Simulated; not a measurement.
# Ca2Si2Hg7, a composed functional: a self-consistent calculation at fixed positions

Program: an electronic-structure code (development build), plane waves with its own PAW datasets. The cell is a slab in vacuum. It was generated, and needn't be a real material.

## Input

Lengths are in Å, energies in eV and positions fractional. Keys for the starting density, mixing and convergence are left out.

```yaml
crystal:
  lattice:
    - [7.029131, 0.0, 0.0]
    - [0.911534, -5.8199, 0.0]
    - [0.0, 0.0, 22.34982207]
  atoms:
    - { symbol: Ca, position: [0.286983, 0.537741, 0.3973192] }
    - { symbol: Ca, position: [0.570036, 0.660675, 0.58557644] }
    - { symbol: Si, position: [0.081445, 0.225765, 0.56136043] }
    - { symbol: Si, position: [0.726485, 0.964841, 0.43058899] }
    - { symbol: Hg, position: [0.840362, 0.120657, 0.51302409] }
    - { symbol: Hg, position: [0.225227, 0.95382, 0.60666147] }
    - { symbol: Hg, position: [0.604868, 0.238142, 0.38031623] }
    - { symbol: Hg, position: [0.251751, 0.353779, 0.50487997] }
    - { symbol: Hg, position: [0.938424, 0.770014, 0.39000192] }
    - { symbol: Hg, position: [0.955506, 0.464798, 0.61968377] }
    - { symbol: Hg, position: [0.521547, 0.774831, 0.459414] }
kpoints:
  mp_grid: { grid: [3, 3, 1], shift: [0.0, 0.5, 0.0] }
magnetization:
  spin_polarized: false
scf:
  occupations: { method: fermi_dirac, width: 0.0355 }
  lower_state_search: "off"
hamiltonian:
  pseudopotentials: { kind: paw }
  xc: { exchange: rpw86, correlation: vwn5 }
efield:
  axis: 3
  dipole_correction: true
basis:
  ecutwfc: 420
```

## Result

- Free energy: -102952.3020 eV per cell, -9359.3002 eV per atom (its zero depends on the PAW datasets)
- Energy extrapolated to zero smearing: -102952.2863 eV per cell
- Valence electrons: 168
- k-points at the start of the run: 5
- Spin: not polarised

Electrons near each atom are the smooth valence density's integral over a sphere (radii in Å: Ca 1.40, Si 1.40, Hg 1.40). The spheres may overlap, only waves up to 11 Å⁻¹ are summed, and the values aren't ionic charges.

| Atom | Electrons |
|---|---|
| Ca 1 | 8.77 |
| Ca 2 | 8.47 |
| Si 3 | 6.39 |
| Si 4 | 6.13 |
| Hg 5 | 18.97 |
| Hg 6 | 18.92 |
| Hg 7 | 18.93 |
| Hg 8 | 19.02 |
| Hg 9 | 19.01 |
| Hg 10 | 18.90 |
| Hg 11 | 18.97 |

Long-wave Fourier components of the smooth valence density, as its integral over the cell times exp(-iG·r), in electrons:

| h k l | d, Å | Re | Im |
|---|---|---|---|
| 0 0 1 | 22.350 | -142 | -4.15 |
| 0 0 2 | 11.175 | 77.6 | 6.31 |
| 0 0 3 | 7.450 | -8.17 | -5.75 |
| 1 0 0 | 6.944 | 6.88 | 1.52 |
| 1 0 1 | 6.632 | 11.1 | 16.1 |
| 1 0 -1 | 6.632 | -17.9 | -16.7 |
| 1 0 2 | 5.898 | -26.3 | -27.1 |
| 1 0 -2 | 5.898 | 16.8 | 22.4 |
| 0 1 0 | 5.820 | -1.08 | -0.86 |
| 0 1 1 | 5.632 | 2.44 | 0.06 |
| 0 1 -1 | 5.632 | -4.06 | 3.79 |
| 0 0 4 | 5.588 | -34.6 | 3.35 |
| 0 1 2 | 5.162 | -2.58 | -3.42 |
| 0 1 -2 | 5.162 | 12.7 | -7.12 |

This state isn't known to be the ground state.
